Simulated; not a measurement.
# Cs4Se6Si2, r2SCAN: a self-consistent calculation at fixed positions

Program: an electronic-structure code (development build), plane waves with its own PAW datasets. The cell is a known structure type with other elements put in, at an estimated volume. It was generated, and needn't be a real material.

## Input

Lengths are in Å, energies in eV and positions fractional. Keys for the starting density, mixing and convergence are left out.

```yaml
crystal:
  lattice:
    - [0.0, 7.096488, 0.0]
    - [6.839055, -3.548244, 0.0]
    - [-1.16662, 3.548244, -8.056106]
  atoms:
    - { symbol: Cs, position: [0.5803, 0.79896, 0.63836] }
    - { symbol: Cs, position: [0.4197, 0.20104, 0.36164] }
    - { symbol: Cs, position: [0.80583, 0.42356, 0.8119] }
    - { symbol: Cs, position: [0.19417, 0.57644, 0.1881] }
    - { symbol: Se, position: [0.1122, 0.8323, 0.6079] }
    - { symbol: Se, position: [0.8878, 0.1677, 0.3921] }
    - { symbol: Se, position: [0.2874, 0.3531, 0.7783] }
    - { symbol: Se, position: [0.7126, 0.6469, 0.2217] }
    - { symbol: Se, position: [0.2346, 0.0, 0.0] }
    - { symbol: Se, position: [0.7654, 0.0, 0.0] }
    - { symbol: Si, position: [0.1155, 0.0527, 0.8217] }
    - { symbol: Si, position: [0.8845, 0.9473, 0.1783] }
kpoints:
  mp_grid: { grid: [3, 3, 3], shift: [0.0, 0.5, 0.5] }
magnetization:
  spin_polarized: false
scf:
  occupations: { method: gaussian, width: 0.0847 }
  lower_state_search: "off"
hamiltonian:
  pseudopotentials: { kind: paw }
  xc: r2scan
basis:
  ecutwfc: 500
```

## Result

- Free energy: -56903.9374 eV per cell, -4741.9948 eV per atom (its zero depends on the PAW datasets)
- Energy extrapolated to zero smearing: -56903.9374 eV per cell
- Valence electrons: 140
- k-points at the start of the run: 10
- Spin: not polarised

Electrons near each atom are the smooth valence density's integral over a sphere (radii in Å: Cs 1.40, Se 1.40, Si 1.40). The spheres may overlap, only waves up to 11 Å⁻¹ are summed, and the values aren't ionic charges.

| Atom | Electrons |
|---|---|
| Cs 1 | 6.70 |
| Cs 2 | 6.70 |
| Cs 3 | 6.68 |
| Cs 4 | 6.68 |
| Se 5 | 15.27 |
| Se 6 | 15.27 |
| Se 7 | 15.29 |
| Se 8 | 15.29 |
| Se 9 | 15.32 |
| Se 10 | 15.32 |
| Si 11 | 4.08 |
| Si 12 | 4.08 |

Long-wave Fourier components of the smooth valence density, as its integral over the cell times exp(-iG·r), in electrons:

| h k l | d, Å | Re | Im |
|---|---|---|---|
| 0 0 1 | 8.056 | 10.8 | 0.00 |
| 0 1 0 | 6.769 | 23.8 | 0.00 |
| 1 0 0 | 5.992 | 15.3 | 0.00 |
| 1 -1 1 | 5.992 | 15.3 | 0.00 |
| 1 0 1 | 5.728 | 21.8 | 0.00 |
| 1 -1 0 | 5.728 | 21.8 | 0.00 |
| 0 1 -1 | 5.592 | 5.14 | 0.00 |
| 0 1 1 | 4.851 | 14.0 | 0.00 |
| 1 0 -1 | 4.224 | -31.8 | 0.00 |
| 1 -1 2 | 4.224 | -31.8 | 0.00 |
| 0 0 2 | 4.028 | -3.45 | 0.00 |
| 1 0 2 | 3.955 | 2.14 | 0.00 |
| 1 -1 -1 | 3.955 | 2.14 | 0.00 |
| 1 1 0 | 3.810 | 6.32 | 0.00 |

This state isn't known to be the ground state.
